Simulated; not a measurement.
# Sc3Ag3Sn3, PBE: a self-consistent calculation at fixed positions

Program: an electronic-structure code (development build), plane waves with its own PAW datasets. The cell is strained, with displaced atoms. It was generated, and needn't be a real material.

## Input

Lengths are in Å, energies in eV and positions fractional. Keys for the starting density, mixing and convergence are left out.

```yaml
crystal:
  lattice:
    - [3.32958, 5.938569, -0.015834]
    - [-3.718412, 6.163062, 0.052675]
    - [-0.041974, 0.013032, 4.363176]
  atoms:
    - { symbol: Sc, position: [0.559206, 0.421228, 0.548594] }
    - { symbol: Sc, position: [0.444132, 0.987488, 0.390002] }
    - { symbol: Sc, position: [0.989287, 0.581056, 0.52857] }
    - { symbol: Ag, position: [0.281224, 0.74426, 0.027317] }
    - { symbol: Ag, position: [0.730777, 0.023641, 0.967493] }
    - { symbol: Ag, position: [0.032256, 0.211349, 0.016322] }
    - { symbol: Sn, position: [0.638447, 0.676764, 0.043735] }
    - { symbol: Sn, position: [0.370154, 0.297993, 0.012096] }
    - { symbol: Sn, position: [0.995126, 0.984472, 0.505164] }
kpoints:
  mp_grid: { grid: [3, 3, 4], shift: [0.0, 0.0, 0.5] }
magnetization:
  spin_polarized: false
scf:
  occupations: { method: cold, width: 0.0112 }
  lower_state_search: "off"
hamiltonian:
  pseudopotentials: { kind: paw }
  xc: pbe
basis:
  ecutwfc: 420
```

## Result

- Free energy: -47251.6993 eV per cell, -5250.1888 eV per atom (its zero depends on the PAW datasets)
- Energy extrapolated to zero smearing: -47251.6993 eV per cell
- Valence electrons: 132
- k-points at the start of the run: 18
- Spin: not polarised

Electrons near each atom are the smooth valence density's integral over a sphere (radii in Å: Sc 1.40, Ag 1.40, Sn 1.40). The spheres may overlap, only waves up to 11 Å⁻¹ are summed, and the values aren't ionic charges.

| Atom | Electrons |
|---|---|
| Sc 1 | 9.50 |
| Sc 2 | 9.75 |
| Sc 3 | 9.39 |
| Ag 4 | 18.43 |
| Ag 5 | 18.47 |
| Ag 6 | 18.17 |
| Sn 7 | 12.79 |
| Sn 8 | 12.77 |
| Sn 9 | 12.45 |

Long-wave Fourier components of the smooth valence density, as the integral over the cell of the density times exp(-iG·r), in electrons:

| h k l | d, Å | Re | Im |
|---|---|---|---|
| 0 1 0 | 6.256 | 16.4 | -0.74 |
| 1 1 0 | 6.042 | 11.5 | -0.52 |
| 1 0 0 | 5.918 | -0.83 | -1.62 |
| 0 0 1 | 4.362 | 33.9 | -5.76 |
| 0 1 1 | 3.612 | 10.9 | -7.76 |
| 1 2 0 | 3.596 | 10.4 | 15.0 |
| 0 1 -1 | 3.546 | 3.28 | -0.68 |
| 1 1 1 | 3.545 | -7.42 | -0.79 |
| 1 0 -1 | 3.534 | -1.14 | -8.73 |
| 1 1 -1 | 3.528 | 10.9 | -9.87 |
| 1 -1 0 | 3.518 | 7.16 | 15.6 |
| 1 0 1 | 3.489 | -14.0 | 0.74 |
| 2 1 0 | 3.403 | -2.42 | -16.7 |
| 0 2 0 | 3.128 | -2.55 | -10.2 |

This state isn't known to be the ground state.
